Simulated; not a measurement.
# Sr2MoFeO6, PBE +U: a self-consistent calculation at fixed positions

Program: an electronic-structure code (development build), plane waves with its own PAW datasets. The cell is strained, with displaced atoms. It was generated, and needn't be a real material.

## Input

Lengths are in Å, energies in eV and positions fractional. Keys for the starting density, mixing and convergence are left out.

```yaml
crystal:
  lattice:
    - [0.114288, 5.706171, 0.133476]
    - [5.815574, 0.114288, 0.108591]
    - [2.887889, 2.815532, -3.902678]
  atoms:
    - { symbol: Sr, position: [0.755603, 0.267521, 0.465525] }
    - { symbol: Sr, position: [0.236576, 0.749781, 0.485832] }
    - { symbol: Mo, position: [0.504494, 0.514778, 0.032471] }
    - { symbol: Fe, position: [0.941145, 0.928869, 0.070581] }
    - { symbol: O, position: [0.238569, 0.244826, 0.512468] }
    - { symbol: O, position: [0.800836, 0.75513, 0.472847] }
    - { symbol: O, position: [0.217577, 0.223236, 0.005066] }
    - { symbol: O, position: [0.256303, 0.756184, 0.991029] }
    - { symbol: O, position: [0.793532, 0.75754, 0.971008] }
    - { symbol: O, position: [0.725194, 0.284477, 0.978732] }
kpoints:
  mp_grid: { grid: [4, 4, 5], shift: [0.5, 0.0, 0.5] }
magnetization:
  spin_polarized: true
scf:
  occupations: { method: fermi_dirac }
hamiltonian:
  pseudopotentials: { kind: paw }
  xc: pbe
  hubbard:
    projectors: all-electron-ortho-atomic
    sites: [{ species: Fe, l: d, u_eff: 6.82 }]
basis:
  ecutwfc: 420
```

## Result

- Free energy: -19931.1285 eV per cell, -1993.1128 eV per atom (its zero depends on the PAW datasets)
- Energy extrapolated to zero smearing: -19931.1146 eV per cell
- Valence electrons: 86
- k-points at the start of the run: 40
- Spin: collinear
- Total spin moment of the cell: about 4.0 μB

Electrons near each atom are the smooth valence density's integral over a sphere (radii in Å: Sr 1.40, Mo 1.40, Fe 1.40, O 0.95). The spheres may overlap, only waves up to 11 Å⁻¹ are summed, and the values aren't ionic charges. The spin moments are the program's own, from other spheres that don't overlap.

| Atom | Electrons | Spin moment, μB |
|---|---|---|
| Sr 1 | 8.00 | 0.00 |
| Sr 2 | 8.02 | 0.00 |
| Mo 3 | 13.17 | 0.18 |
| Fe 4 | 16.97 | 2.81 |
| O 5 | 5.61 | 0.06 |
| O 6 | 5.83 | 0.04 |
| O 7 | 5.54 | -0.05 |
| O 8 | 5.68 | 0.01 |
| O 9 | 5.77 | -0.02 |
| O 10 | 5.69 | 0.00 |

Eigenvalues of the Hubbard occupation matrices (spin up; spin down):

- Fe 4 3d: 0.89 0.96 0.99 0.99 0.99; 0.07 0.08 0.12 0.18 0.96

Long-wave Fourier components of the smooth valence density, as the integral over the cell of the density times exp(-iG·r), in electrons:

| h k l | d, Å | Re | Im |
|---|---|---|---|
| 0 1 0 | 4.792 | 1.55 | 7.03 |
| 1 0 0 | 4.752 | 6.65 | 4.70 |
| 0 1 1 | 4.629 | 3.95 | 2.92 |
| 1 0 1 | 4.551 | 2.66 | 1.07 |
| 1 1 1 | 4.148 | 19.4 | -1.55 |
| 0 0 1 | 4.018 | 19.2 | -8.11 |
| 1 -1 0 | 3.992 | 20.5 | -5.49 |
| 1 1 0 | 2.976 | 15.9 | 7.32 |
| 0 2 1 | 2.905 | 17.1 | 2.54 |
| 2 0 1 | 2.849 | 17.7 | -0.40 |
| 1 -1 -1 | 2.842 | 17.3 | 4.47 |
| 1 -1 1 | 2.822 | 16.7 | -6.33 |
| 1 1 2 | 2.804 | 16.5 | -2.25 |
| 1 2 1 | 2.540 | 0.05 | 9.66 |

This state isn't known to be the ground state.
